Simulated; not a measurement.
# Cl2Pr, a composed functional: a self-consistent calculation at fixed positions

Program: an electronic-structure code (development build), plane waves with its own PAW datasets. The cell is a known structure type with other elements put in, then strained and with its atoms displaced. It was generated, and needn't be a real material.

## Input

Lengths are in Å, energies in eV and positions fractional. Keys for the starting density, mixing and convergence are left out.

```yaml
crystal:
  lattice:
    - [0.004779, 3.329336, 3.29365]
    - [3.361937, 0.014676, 3.283753]
    - [3.354063, 3.311566, 0.022549]
  atoms:
    - { symbol: Cl, position: [0.269527, 0.255958, 0.244743] }
    - { symbol: Cl, position: [0.721216, 0.76265, 0.759507] }
    - { symbol: Pr, position: [0.030654, 0.960388, 0.99735] }
kpoints:
  mp_grid: { grid: [5, 5, 5], shift: [0.5, 0.0, 0.0] }
magnetization:
  spin_polarized: false
scf:
  occupations: { method: fermi_dirac }
  lower_state_search: "off"
hamiltonian:
  pseudopotentials: { kind: paw }
  xc:
    exchange: { pbe: { weight: 1.0, kappa: 1.195, mu: 0.17 } }
    correlation: lyp
basis:
  ecutwfc: 420
```

## Result

- Free energy: -9027.6384 eV per cell, -3009.2128 eV per atom (its zero depends on the PAW datasets)
- Energy extrapolated to zero smearing: -9027.3739 eV per cell
- Valence electrons: 27
- k-points at the start of the run: 63
- Spin: not polarised

Electrons near each atom are the smooth valence density's integral over a sphere (radii in Å: Cl 1.28, Pr 1.40). The spheres may overlap, only waves up to 11 Å⁻¹ are summed, and the values aren't ionic charges.

| Atom | Electrons |
|---|---|
| Cl 1 | 6.35 |
| Cl 2 | 6.35 |
| Pr 3 | 10.54 |

Long-wave Fourier components of the smooth valence density, as its integral over the cell times exp(-iG·r), in electrons:

| h k l | d, Å | Re | Im |
|---|---|---|---|
| 1 1 1 | 3.844 | 8.32 | 0.52 |
| 1 0 0 | 3.837 | 5.98 | -1.51 |
| 0 1 0 | 3.821 | 7.47 | 1.86 |
| 0 0 1 | 3.809 | 7.91 | 0.12 |
| 0 1 1 | 3.356 | -1.77 | 2.35 |
| 1 0 1 | 3.313 | -1.61 | -1.28 |
| 1 1 0 | 3.277 | -1.47 | 0.60 |
| 1 -1 0 | 2.359 | 7.94 | -1.23 |
| 1 1 2 | 2.356 | 8.39 | 0.09 |
| 1 2 1 | 2.349 | 8.12 | 0.74 |
| 2 1 1 | 2.341 | 8.12 | -0.51 |
| 1 0 -1 | 2.340 | 8.07 | -0.59 |
| 0 1 -1 | 2.318 | 7.99 | 0.65 |
| 1 2 2 | 2.020 | 2.42 | 0.88 |

This state isn't known to be the ground state.
